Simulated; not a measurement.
# Ru4Li4Se8, r2SCAN: a self-consistent calculation at fixed positions

Program: an electronic-structure code (development build), plane waves with its own PAW datasets. The cell is a known structure type with other elements put in, then strained and with its atoms displaced. It was generated, and needn't be a real material.

## Input

Lengths are in Å, energies in eV and positions fractional. Keys for the starting density, mixing and convergence are left out.

```yaml
crystal:
  lattice:
    - [3.999482, 5.815245, -0.032862]
    - [-3.251531, 5.715001, 0.015577]
    - [0.065579, 0.239011, 6.388288]
  atoms:
    - { symbol: Ru, position: [0.503239, 0.229751, 0.518445] }
    - { symbol: Ru, position: [0.503685, 0.777372, 0.483634] }
    - { symbol: Li, position: [0.023587, 0.724322, 0.013964] }
    - { symbol: Li, position: [0.964654, 0.276733, 0.989182] }
    - { symbol: Ru, position: [0.911578, 0.815629, 0.502875] }
    - { symbol: Ru, position: [0.085336, 0.186999, 0.504235] }
    - { symbol: Se, position: [0.095923, 0.441208, 0.77206] }
    - { symbol: Se, position: [0.881368, 0.57105, 0.241512] }
    - { symbol: Se, position: [0.660954, 0.897193, 0.7979] }
    - { symbol: Se, position: [0.329224, 0.107315, 0.202261] }
    - { symbol: Se, position: [0.130988, 0.881729, 0.773811] }
    - { symbol: Se, position: [0.870862, 0.107663, 0.208208] }
    - { symbol: Se, position: [0.691798, 0.381273, 0.725309] }
    - { symbol: Se, position: [0.298101, 0.629556, 0.250484] }
    - { symbol: Li, position: [0.532384, 0.208772, 0.002071] }
    - { symbol: Li, position: [0.462838, 0.809056, 0.999229] }
kpoints:
  mp_grid: { grid: [3, 3, 3], shift: [0.5, 0.0, 0.0] }
magnetization:
  spin_polarized: false
scf:
  occupations: { method: fermi_dirac }
  lower_state_search: "off"
hamiltonian:
  pseudopotentials: { kind: paw }
  xc: r2scan
basis:
  ecutwfc: 500
```

## Result

- Free energy: -68210.1984 eV per cell, -4263.1374 eV per atom (its zero depends on the PAW datasets)
- Energy extrapolated to zero smearing: -68209.9789 eV per cell
- Valence electrons: 204
- k-points at the start of the run: 14
- Spin: not polarised

Electrons near each atom are the smooth valence density's integral over a sphere (radii in Å: Ru 1.40, Li 1.40, Se 1.40). The spheres may overlap, only waves up to 11 Å⁻¹ are summed, and the values aren't ionic charges.

| Atom | Electrons |
|---|---|
| Ru 1 | 14.85 |
| Ru 2 | 14.84 |
| Li 3 | 3.80 |
| Li 4 | 3.87 |
| Ru 5 | 15.10 |
| Ru 6 | 15.05 |
| Se 7 | 15.16 |
| Se 8 | 15.14 |
| Se 9 | 15.28 |
| Se 10 | 15.26 |
| Se 11 | 15.17 |
| Se 12 | 15.16 |
| Se 13 | 15.10 |
| Se 14 | 15.02 |
| Li 15 | 3.26 |
| Li 16 | 3.43 |

Long-wave Fourier components of the smooth valence density, as its integral over the cell times exp(-iG·r), in electrons:

| h k l | d, Å | Re | Im |
|---|---|---|---|
| 0 0 1 | 6.389 | -31.1 | 0.74 |
| 1 0 0 | 6.351 | 14.2 | 1.69 |
| 0 1 0 | 5.917 | 13.5 | 1.82 |
| 1 1 0 | 5.756 | -8.37 | -0.40 |
| 1 0 1 | 4.552 | -5.24 | -2.09 |
| 1 0 -1 | 4.457 | 17.4 | -2.23 |
| 0 1 1 | 4.380 | -3.58 | -0.57 |
| 1 1 1 | 4.356 | -3.40 | 1.08 |
| 0 1 -1 | 4.303 | -2.99 | 0.92 |
| 1 1 -1 | 4.201 | 4.75 | 1.21 |
| 1 -1 0 | 3.615 | -6.29 | -1.69 |
| 2 1 0 | 3.505 | -3.38 | -1.20 |
| 1 2 0 | 3.284 | -2.85 | 0.10 |
| 0 0 2 | 3.194 | -35.7 | -5.18 |

This state isn't known to be the ground state.
